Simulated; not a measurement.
# B4As4, a composed functional: a self-consistent calculation at fixed positions

Program: an electronic-structure code (development build), plane waves with its own PAW datasets. The cell is a crystal's, with a point defect. It was generated, and needn't be a real material.

## Input

Lengths are in Å, energies in eV and positions fractional. Keys for the starting density, mixing and convergence are left out.

```yaml
crystal:
  lattice:
    - [-2.404484, 2.42032, 4.800174]
    - [2.429839, -2.409167, 4.807275]
    - [2.403998, 2.40158, 0.009127]
  atoms:
    - { symbol: B, position: [0.000915, 0.004937, 0.008895] }
    - { symbol: B, position: [0.992655, 0.506016, 0.486668] }
    - { symbol: As, position: [0.500572, 0.005612, 0.49928] }
    - { symbol: B, position: [0.510164, 0.49301, 0.015683] }
    - { symbol: As, position: [0.123347, 0.113387, 0.494254] }
    - { symbol: As, position: [0.119595, 0.622615, 0.990078] }
    - { symbol: As, position: [0.616702, 0.131853, 0.013461] }
    - { symbol: B, position: [0.616261, 0.625201, 0.519318] }
kpoints:
  mp_grid: { grid: [3, 3, 5], shift: [0.0, 0.0, 0.5] }
magnetization:
  spin_polarized: false
scf:
  occupations: { method: fermi_dirac }
  lower_state_search: "off"
hamiltonian:
  pseudopotentials: { kind: paw }
  xc: { exchange: rpw86, correlation: none }
basis:
  ecutwfc: 420
```

## Result

- Free energy: -19984.8265 eV per cell, -2498.1033 eV per atom (its zero depends on the PAW datasets)
- Energy extrapolated to zero smearing: -19984.7940 eV per cell
- Valence electrons: 72
- k-points at the start of the run: 23
- Spin: not polarised

Electrons near each atom are the smooth valence density's integral over a sphere (radii in Å: B 1.15, As 1.40). The spheres may overlap, only waves up to 11 Å⁻¹ are summed, and the values aren't ionic charges.

| Atom | Electrons |
|---|---|
| B 1 | 3.08 |
| B 2 | 2.90 |
| As 3 | 15.34 |
| B 4 | 2.84 |
| As 5 | 14.80 |
| As 6 | 14.50 |
| As 7 | 15.15 |
| B 8 | 2.66 |

Long-wave Fourier components of the smooth valence density, as its integral over the cell times exp(-iG·r), in electrons:

| h k l | d, Å | Re | Im |
|---|---|---|---|
| 0 1 0 | 5.574 | 17.9 | -7.76 |
| 1 0 0 | 5.563 | -3.27 | -7.36 |
| 1 1 0 | 4.804 | -9.79 | 10.6 |
| 1 -1 0 | 3.417 | -18.2 | -2.49 |
| 0 0 1 | 3.398 | -0.02 | -0.89 |
| 0 1 1 | 2.906 | -16.8 | 4.08 |
| 1 0 1 | 2.903 | 3.02 | 6.58 |
| 1 2 0 | 2.902 | -12.7 | -7.03 |
| 2 1 0 | 2.897 | 2.92 | -6.93 |
| 1 0 -1 | 2.897 | 1.76 | 5.22 |
| 0 1 -1 | 2.896 | -14.0 | 6.61 |
| 0 2 0 | 2.787 | 14.4 | -30.7 |
| 2 0 0 | 2.781 | 15.5 | -30.1 |
| 1 1 1 | 2.781 | 12.1 | 29.4 |

This state isn't known to be the ground state.
